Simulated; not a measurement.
# CeSi2Cr2C, PBE: a self-consistent calculation at fixed positions

Program: an electronic-structure code (development build), plane waves with its own PAW datasets. The cell is strained, with displaced atoms. It was generated, and needn't be a real material.

## Input

Lengths are in Å, energies in eV and positions fractional. Keys for the starting density, mixing and convergence are left out.

```yaml
crystal:
  lattice:
    - [4.045995, -0.015799, -0.011118]
    - [-0.015799, 4.084741, 0.006075]
    - [-0.014644, 0.008002, 5.330407]
  atoms:
    - { symbol: Ce, position: [0.003695, 0.017904, 0.991654] }
    - { symbol: Si, position: [0.506866, 0.484417, 0.229713] }
    - { symbol: Si, position: [0.509781, 0.51027, 0.777935] }
    - { symbol: Cr, position: [0.000729, 0.496347, 0.501121] }
    - { symbol: Cr, position: [0.509171, 0.993754, 0.502305] }
    - { symbol: C, position: [0.000695, 0.993314, 0.497134] }
kpoints:
  mp_grid: { grid: [5, 5, 4], shift: [0.0, 0.5, 0.5] }
magnetization:
  spin_polarized: false
scf:
  occupations: { method: fermi_dirac }
  lower_state_search: "off"
hamiltonian:
  pseudopotentials: { kind: paw }
  xc: pbe
basis:
  ecutwfc: 420
```

## Result

- Free energy: -14856.4874 eV per cell, -2476.0812 eV per atom (its zero depends on the PAW datasets)
- Energy extrapolated to zero smearing: -14856.3746 eV per cell
- Valence electrons: 52
- k-points at the start of the run: 50
- Spin: not polarised

Electrons near each atom are the smooth valence density's integral over a sphere (radii in Å: Ce 1.40, Si 1.40, Cr 1.40, C 1.06). The spheres may overlap, only waves up to 11 Å⁻¹ are summed, and the values aren't ionic charges.

| Atom | Electrons |
|---|---|
| Ce 1 | 9.39 |
| Si 2 | 3.62 |
| Si 3 | 3.62 |
| Cr 4 | 13.89 |
| Cr 5 | 13.91 |
| C 6 | 3.85 |

Long-wave Fourier components of the smooth valence density, as its integral over the cell times exp(-iG·r), in electrons:

| h k l | d, Å | Re | Im |
|---|---|---|---|
| 0 0 1 | 5.330 | -18.3 | 0.64 |
| 0 1 0 | 4.085 | 5.81 | -0.55 |
| 1 0 0 | 4.046 | 5.84 | 0.64 |
| 0 1 1 | 3.247 | 2.03 | -0.56 |
| 0 1 -1 | 3.237 | 2.40 | -1.18 |
| 1 0 -1 | 3.231 | 2.23 | -0.78 |
| 1 0 1 | 3.214 | 2.15 | -0.45 |
| 1 -1 0 | 2.886 | -9.91 | 1.28 |
| 1 1 0 | 2.863 | -10.0 | -0.55 |
| 0 0 2 | 2.665 | 21.3 | 0.15 |
| 1 -1 -1 | 2.544 | 18.1 | -0.63 |
| 1 -1 1 | 2.531 | 17.8 | -0.71 |
| 1 1 -1 | 2.524 | 17.7 | -0.45 |
| 1 1 1 | 2.521 | 18.0 | -0.56 |

This state isn't known to be the ground state.
